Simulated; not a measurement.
# RuNb, a composed functional: a self-consistent calculation at fixed positions

Program: an electronic-structure code (development build), plane waves with its own PAW datasets. The cell is a known structure type with other elements put in, then strained and with its atoms displaced. It was generated, and needn't be a real material.

## Input

Lengths are in Å, energies in eV and positions fractional. Keys for the starting density, mixing and convergence are left out.

```yaml
crystal:
  lattice:
    - [3.072646, -0.003896, -0.014003]
    - [-0.003896, 3.090792, -0.005972]
    - [-0.014003, -0.005972, 3.085996]
  atoms:
    - { symbol: Ru, position: [0.970092, 0.022349, 0.001727] }
    - { symbol: Nb, position: [0.496883, 0.480784, 0.499804] }
kpoints:
  mp_grid: { grid: [4, 4, 4], shift: [0, 0, 0] }
magnetization:
  spin_polarized: false
scf:
  occupations: { method: fermi_dirac }
hamiltonian:
  pseudopotentials: { kind: paw }
  xc:
    exchange: pbe
    correlation: pbe
    exx: { coeff: 0.108, omega: 0.289 }
basis:
  ecutwfc: 420
```

## Result

The hybrid ran on the mesh above. Its free energy and density were then corrected to a 6×6×6 mesh, by adding the change that a PBE run showed between the two meshes.

- Free energy: -10432.7875 eV per cell, -5216.3938 eV per atom (its zero depends on the PAW datasets)
- Valence electrons: 29
- k-points at the start of the run: 36
- Spin: not polarised

Electrons near each atom are the smooth valence density's integral over a sphere (radii in Å: Ru 1.40, Nb 1.40). The spheres may overlap, only waves up to 11 Å⁻¹ are summed, and the values aren't ionic charges.

| Atom | Electrons |
|---|---|
| Ru 1 | 15.57 |
| Nb 2 | 11.71 |

Long-wave Fourier components of the smooth valence density, as the integral over the cell of the density times exp(-iG·r), in electrons:

| h k l | d, Å | Re | Im |
|---|---|---|---|
| 0 1 0 | 3.091 | 2.87 | -2.28 |
| 0 0 1 | 3.086 | 2.93 | -0.12 |
| 1 0 0 | 3.072 | 2.75 | 1.74 |
| 0 1 -1 | 2.188 | 10.9 | -0.34 |
| 1 0 -1 | 2.187 | 10.8 | 1.39 |
| 1 -1 0 | 2.182 | 10.5 | 1.69 |
| 0 1 1 | 2.179 | 10.8 | -0.47 |
| 1 1 0 | 2.176 | 10.8 | 0.91 |
| 1 0 1 | 2.167 | 10.7 | 1.24 |
| 1 1 -1 | 1.786 | 1.74 | -0.13 |
| 1 -1 -1 | 1.785 | 1.48 | 1.82 |
| 1 -1 1 | 1.778 | 1.50 | 1.71 |
| 1 1 1 | 1.771 | 1.73 | -0.23 |
| 0 2 0 | 1.545 | 5.10 | -0.46 |

This state isn't known to be the ground state.
